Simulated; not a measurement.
# Ir2B2Ba, a composed functional: a self-consistent calculation at fixed positions

Program: an electronic-structure code (development build), plane waves with its own PAW datasets. The cell is strained, with displaced atoms. It was generated, and needn't be a real material.

## Input

Lengths are in Å, energies in eV and positions fractional. Keys for the starting density, mixing and convergence are left out.

```yaml
crystal:
  lattice:
    - [0.006889, 3.830758, 0.035761]
    - [3.917179, 0.006889, -0.004235]
    - [1.968171, 1.866991, -5.537572]
  atoms:
    - { symbol: Ir, position: [0.75258, 0.292415, 0.470018], spin: 1.0 }
    - { symbol: Ir, position: [0.322713, 0.797641, 0.476716], spin: 1.0 }
    - { symbol: B, position: [0.35259, 0.378672, 0.267123] }
    - { symbol: B, position: [0.623921, 0.613876, 0.761078] }
    - { symbol: Ba, position: [0.058314, 0.031102, 0.98333] }
kpoints:
  mp_grid: { grid: [3, 3, 2], shift: [0, 0, 0] }
magnetization:
  spin_polarized: true
scf:
  occupations: { method: fermi_dirac }
hamiltonian:
  pseudopotentials: { kind: paw }
  xc:
    exchange: hjs_pbesol
    correlation: pbesol
    exx: { coeff: 0.175, omega: 0.21 }
basis:
  ecutwfc: 420
```

## Result

The hybrid ran on the mesh above. Its free energy and density were then corrected to a 5×5×3 mesh, by adding the change that a PBEsol run showed between the two meshes.

- Free energy: -29837.7647 eV per cell, -5967.5529 eV per atom (its zero depends on the PAW datasets)
- Valence electrons: 50
- k-points at the start of the run: 10
- Spin: collinear, with every site's spin moment under 0.01 μB

Electrons near each atom are the smooth valence density's integral over a sphere (radii in Å: Ir 1.40, B 1.15, Ba 1.40). The spheres may overlap, only waves up to 11 Å⁻¹ are summed, and the values aren't ionic charges.

| Atom | Electrons |
|---|---|
| Ir 1 | 16.14 |
| Ir 2 | 16.12 |
| B 3 | 2.74 |
| B 4 | 2.40 |
| Ba 5 | 7.48 |

Long-wave Fourier components of the smooth valence density, as its integral over the cell times exp(-iG·r), in electrons:

| h k l | d, Å | Re | Im |
|---|---|---|---|
| 0 0 1 | 5.553 | -21.5 | -4.07 |
| 0 1 1 | 3.697 | 1.56 | -0.18 |
| 0 1 0 | 3.692 | 2.47 | -1.09 |
| 1 0 0 | 3.642 | -2.83 | -0.65 |
| 1 0 1 | 3.600 | 7.51 | -1.54 |
| 0 0 2 | 2.776 | 17.7 | 7.04 |
| 1 1 1 | 2.744 | -11.6 | 4.83 |
| 1 -1 0 | 2.734 | -12.6 | -1.20 |
| 0 1 2 | 2.693 | 5.32 | -0.15 |
| 0 1 -1 | 2.688 | 4.04 | -0.68 |
| 1 0 -1 | 2.687 | 7.16 | -2.35 |
| 1 0 2 | 2.637 | -0.59 | -0.96 |
| 1 1 0 | 2.471 | 15.2 | -8.83 |
| 1 -1 -1 | 2.467 | 17.3 | -2.47 |

This state isn't known to be the ground state.
